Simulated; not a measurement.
# HgI, revPBE: a self-consistent calculation at fixed positions

Program: an electronic-structure code (development build), plane waves with its own PAW datasets. The cell is a known structure type with other elements put in, then strained and with its atoms displaced. It was generated, and needn't be a real material.

## Input

Lengths are in Å, energies in eV and positions fractional. Keys for the starting density, mixing and convergence are left out.

```yaml
crystal:
  lattice:
    - [3.941833, -0.016904, 0.033515]
    - [-0.016904, 4.005131, 0.040284]
    - [0.033515, 0.040284, 4.020731]
  atoms:
    - { symbol: Hg, position: [0.481342, 0.491685, 0.492226] }
    - { symbol: I, position: [0.012517, 0.99507, 0.003792] }
kpoints:
  mp_grid: { grid: [5, 5, 5], shift: [0.5, 0.5, 0.0] }
magnetization:
  spin_polarized: false
scf:
  occupations: { method: fermi_dirac }
  lower_state_search: "off"
hamiltonian:
  pseudopotentials: { kind: paw }
  xc: revpbe
basis:
  ecutwfc: 420
```

## Result

- Free energy: -21343.1766 eV per cell, -10671.5883 eV per atom (its zero depends on the PAW datasets)
- Energy extrapolated to zero smearing: -21343.1668 eV per cell
- Valence electrons: 37
- k-points at the start of the run: 63
- Spin: not polarised

Electrons near each atom are the smooth valence density's integral over a sphere (radii in Å: Hg 1.40, I 1.40). The spheres may overlap, only waves up to 11 Å⁻¹ are summed, and the values aren't ionic charges.

| Atom | Electrons |
|---|---|
| Hg 1 | 18.41 |
| I 2 | 15.00 |

Long-wave Fourier components of the smooth valence density, as its integral over the cell times exp(-iG·r), in electrons:

| h k l | d, Å | Re | Im |
|---|---|---|---|
| 0 0 1 | 4.020 | -2.71 | -1.04 |
| 0 1 0 | 4.004 | -2.70 | -0.41 |
| 1 0 0 | 3.941 | -2.64 | -2.72 |
| 0 1 1 | 2.866 | 21.6 | 1.28 |
| 1 0 1 | 2.838 | 21.3 | 0.99 |
| 1 -1 0 | 2.821 | 21.3 | -0.27 |
| 0 1 -1 | 2.809 | 21.3 | 0.56 |
| 1 1 0 | 2.797 | 21.1 | 1.53 |
| 1 0 -1 | 2.791 | 21.1 | 0.28 |
| 1 1 1 | 2.324 | -1.68 | -2.65 |
| 1 -1 -1 | 2.312 | -1.90 | -0.82 |
| 1 -1 1 | 2.307 | -1.87 | -2.11 |
| 1 1 -1 | 2.268 | -1.73 | -1.31 |
| 0 0 2 | 2.010 | 14.3 | 0.46 |

This state isn't known to be the ground state.
